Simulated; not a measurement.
# Pt3LiBi2, r2SCAN with spin-orbit coupling: a self-consistent calculation at fixed positions

Program: an electronic-structure code (development build), plane waves with its own PAW datasets. The cell is a known structure type with other elements put in, then strained and with its atoms displaced. It was generated, and needn't be a real material.

## Input

Lengths are in Å, energies in eV and positions fractional. Keys for the starting density, mixing and convergence are left out.

```yaml
crystal:
  lattice:
    - [4.47124, 0.052353, -0.013579]
    - [-2.190281, 3.887492, 0.079097]
    - [-0.021789, 0.133971, 7.517089]
  atoms:
    - { symbol: Pt, position: [0.278052, 0.636184, 0.624104] }
    - { symbol: Pt, position: [0.558191, 0.279316, 0.328839] }
    - { symbol: Pt, position: [0.007314, 0.989562, 0.469982] }
    - { symbol: Li, position: [0.090786, 0.080588, 0.966875] }
    - { symbol: Bi, position: [0.288552, 0.681479, 0.28015] }
    - { symbol: Bi, position: [0.609856, 0.260155, 0.757199] }
kpoints:
  mp_grid: { grid: [5, 5, 3], shift: [0.0, 0.0, 0.5] }
magnetization:
  noncollinear: true
  spin_orbit: true
scf:
  occupations: { method: fermi_dirac, width: 0.0221 }
hamiltonian:
  pseudopotentials: { kind: paw_fr }
  xc: r2scan
basis:
  ecutwfc: 500
```

## Result

- Free energy: -62494.1922 eV per cell, -10415.6987 eV per atom (its zero depends on the PAW datasets)
- Energy extrapolated to zero smearing: -62494.1904 eV per cell
- Valence electrons: 87
- k-points at the start of the run: 38
- Spin: spinor wavefunctions, with every site's spin moment under 0.01 μB

Electrons near each atom are the smooth valence density's integral over a sphere (radii in Å: Pt 1.40, Li 1.40, Bi 1.40). The spheres may overlap, only waves up to 11 Å⁻¹ are summed, and the values aren't ionic charges.

| Atom | Electrons |
|---|---|
| Pt 1 | 17.12 |
| Pt 2 | 17.34 |
| Pt 3 | 17.15 |
| Li 4 | 2.45 |
| Bi 5 | 13.26 |
| Bi 6 | 12.95 |

Long-wave Fourier components of the smooth valence density, as its integral over the cell times exp(-iG·r), in electrons:

| h k l | d, Å | Re | Im |
|---|---|---|---|
| 0 0 1 | 7.513 | -35.2 | -5.23 |
| 1 0 0 | 3.921 | -9.94 | -13.4 |
| 0 1 0 | 3.911 | -0.94 | -4.13 |
| 1 -1 0 | 3.842 | -9.08 | -6.21 |
| 0 0 2 | 3.757 | -12.0 | 7.88 |
| 0 1 1 | 3.522 | -2.63 | -7.16 |
| 1 0 1 | 3.494 | -5.52 | 9.75 |
| 1 0 -1 | 3.458 | -1.55 | 6.17 |
| 1 -1 -1 | 3.454 | 2.12 | 2.45 |
| 0 1 -1 | 3.418 | -3.26 | -2.07 |
| 1 -1 1 | 3.389 | -7.13 | -4.88 |
| 0 1 2 | 2.760 | 28.9 | 14.6 |
| 1 0 2 | 2.730 | 12.6 | -4.34 |
| 1 -1 -2 | 2.718 | 5.63 | -0.77 |

This state isn't known to be the ground state.
